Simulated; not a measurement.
# Si2Sn2, PBE: a self-consistent calculation at fixed positions

Program: an electronic-structure code (development build), plane waves with its own PAW datasets. The cell is a known structure type with other elements put in, then strained and with its atoms displaced. It was generated, and needn't be a real material.

## Input

Lengths are in Å, energies in eV and positions fractional. Keys for the starting density, mixing and convergence are left out.

```yaml
crystal:
  lattice:
    - [4.601608, 0.024979, -0.048509]
    - [0.024979, 4.575195, 0.059582]
    - [-0.041516, 0.050992, 3.934347]
  atoms:
    - { symbol: Si, position: [0.517331, 0.470835, 0.081059] }
    - { symbol: Sn, position: [0.975149, 0.544892, 0.508663] }
    - { symbol: Sn, position: [0.475138, 0.000864, 0.524465] }
    - { symbol: Si, position: [0.986119, 0.025327, 0.009913] }
kpoints:
  mp_grid: { grid: [4, 4, 5], shift: [0.5, 0.5, 0.5] }
magnetization:
  spin_polarized: false
scf:
  occupations: { method: fermi_dirac }
  lower_state_search: "off"
hamiltonian:
  pseudopotentials: { kind: paw }
  xc: pbe
basis:
  ecutwfc: 420
```

## Result

- Free energy: -13318.1115 eV per cell, -3329.5279 eV per atom (its zero depends on the PAW datasets)
- Energy extrapolated to zero smearing: -13318.0874 eV per cell
- Valence electrons: 36
- k-points at the start of the run: 40
- Spin: not polarised

Electrons near each atom are the smooth valence density's integral over a sphere (radii in Å: Si 1.40, Sn 1.40). The spheres may overlap, only waves up to 11 Å⁻¹ are summed, and the values aren't ionic charges.

| Atom | Electrons |
|---|---|
| Si 1 | 3.08 |
| Sn 2 | 12.25 |
| Sn 3 | 12.23 |
| Si 4 | 3.03 |

Long-wave Fourier components of the smooth valence density, as its integral over the cell times exp(-iG·r), in electrons:

| h k l | d, Å | Re | Im |
|---|---|---|---|
| 1 0 0 | 4.601 | 0.00 | 0.45 |
| 0 1 0 | 4.574 | 0.42 | 2.14 |
| 0 0 1 | 3.933 | -16.1 | 1.02 |
| 1 1 0 | 3.262 | -14.6 | -0.21 |
| 1 -1 0 | 3.225 | -13.9 | -5.13 |
| 1 0 -1 | 3.021 | -0.15 | 0.52 |
| 0 1 1 | 3.021 | -0.33 | -1.28 |
| 1 0 1 | 2.958 | 0.23 | -0.19 |
| 0 1 -1 | 2.944 | 0.11 | -3.69 |
| 1 -1 -1 | 2.536 | 13.7 | 5.70 |
| 1 1 1 | 2.515 | 14.5 | -1.53 |
| 1 1 -1 | 2.506 | 14.2 | 1.83 |
| 1 -1 1 | 2.454 | 13.5 | 2.31 |
| 2 0 0 | 2.300 | 12.4 | 3.79 |

This state isn't known to be the ground state.
